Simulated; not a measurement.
# Al2C6, r2SCAN: a self-consistent calculation at fixed positions

Program: an electronic-structure code (development build), plane waves with its own PAW datasets. The cell is a known structure type with other elements put in, at an estimated volume. It was generated, and needn't be a real material.

## Input

Lengths are in Å, energies in eV and positions fractional. Keys for the starting density, mixing and convergence are left out.

```yaml
crystal:
  lattice:
    - [2.250636, 3.898209, 0.0]
    - [-2.250636, 3.898209, 0.0]
    - [0.0, -2.598806, 3.980529]
  atoms:
    - { symbol: Al, position: [0.0, 0.0, 0.0] }
    - { symbol: Al, position: [0.5, 0.5, 0.5] }
    - { symbol: C, position: [0.878, 0.622, 0.75] }
    - { symbol: C, position: [0.25, 0.878, 0.75] }
    - { symbol: C, position: [0.622, 0.25, 0.75] }
    - { symbol: C, position: [0.122, 0.378, 0.25] }
    - { symbol: C, position: [0.75, 0.122, 0.25] }
    - { symbol: C, position: [0.378, 0.75, 0.25] }
kpoints:
  mp_grid: { grid: [5, 5, 5], shift: [0.0, 0.0, 0.5] }
magnetization:
  spin_polarized: false
scf:
  occupations: { method: fermi_dirac }
  lower_state_search: "off"
hamiltonian:
  pseudopotentials: { kind: paw }
  xc: r2scan
basis:
  ecutwfc: 500
```

## Result

- Free energy: -2557.2182 eV per cell, -319.6523 eV per atom (its zero depends on the PAW datasets)
- Energy extrapolated to zero smearing: -2557.1430 eV per cell
- Valence electrons: 30
- k-points at the start of the run: 19
- Spin: not polarised

Electrons near each atom are the smooth valence density's integral over a sphere (radii in Å: Al 1.40, C 1.06). The spheres may overlap, only waves up to 11 Å⁻¹ are summed, and the values aren't ionic charges.

| Atom | Electrons |
|---|---|
| Al 1 | 6.06 |
| Al 2 | 6.06 |
| C 3 | 3.64 |
| C 4 | 3.64 |
| C 5 | 3.64 |
| C 6 | 3.64 |
| C 7 | 3.64 |
| C 8 | 3.64 |

Long-wave Fourier components of the smooth valence density, as its integral over the cell times exp(-iG·r), in electrons:

| h k l | d, Å | Re | Im |
|---|---|---|---|
| 0 1 -1 | 3.264 | 3.78 | 0.00 |
| 1 0 -1 | 3.264 | 3.78 | 0.00 |
| 1 1 0 | 3.264 | 3.78 | 0.00 |
| 1 1 -2 | 2.370 | -0.89 | 0.00 |
| 0 1 1 | 2.370 | -0.89 | 0.00 |
| 1 0 1 | 2.370 | -0.89 | 0.00 |
| 1 2 -1 | 2.251 | -4.03 | 0.00 |
| 1 -1 0 | 2.251 | -4.03 | 0.00 |
| 2 1 -1 | 2.251 | -4.03 | 0.00 |
| 0 0 2 | 1.990 | -7.04 | 0.00 |
| 1 2 0 | 1.959 | 5.32 | 0.00 |
| 1 2 -2 | 1.959 | -5.32 | 0.00 |
| 1 -1 1 | 1.959 | 5.32 | 0.00 |
| 1 -1 -1 | 1.959 | -5.32 | 0.00 |

This state isn't known to be the ground state.
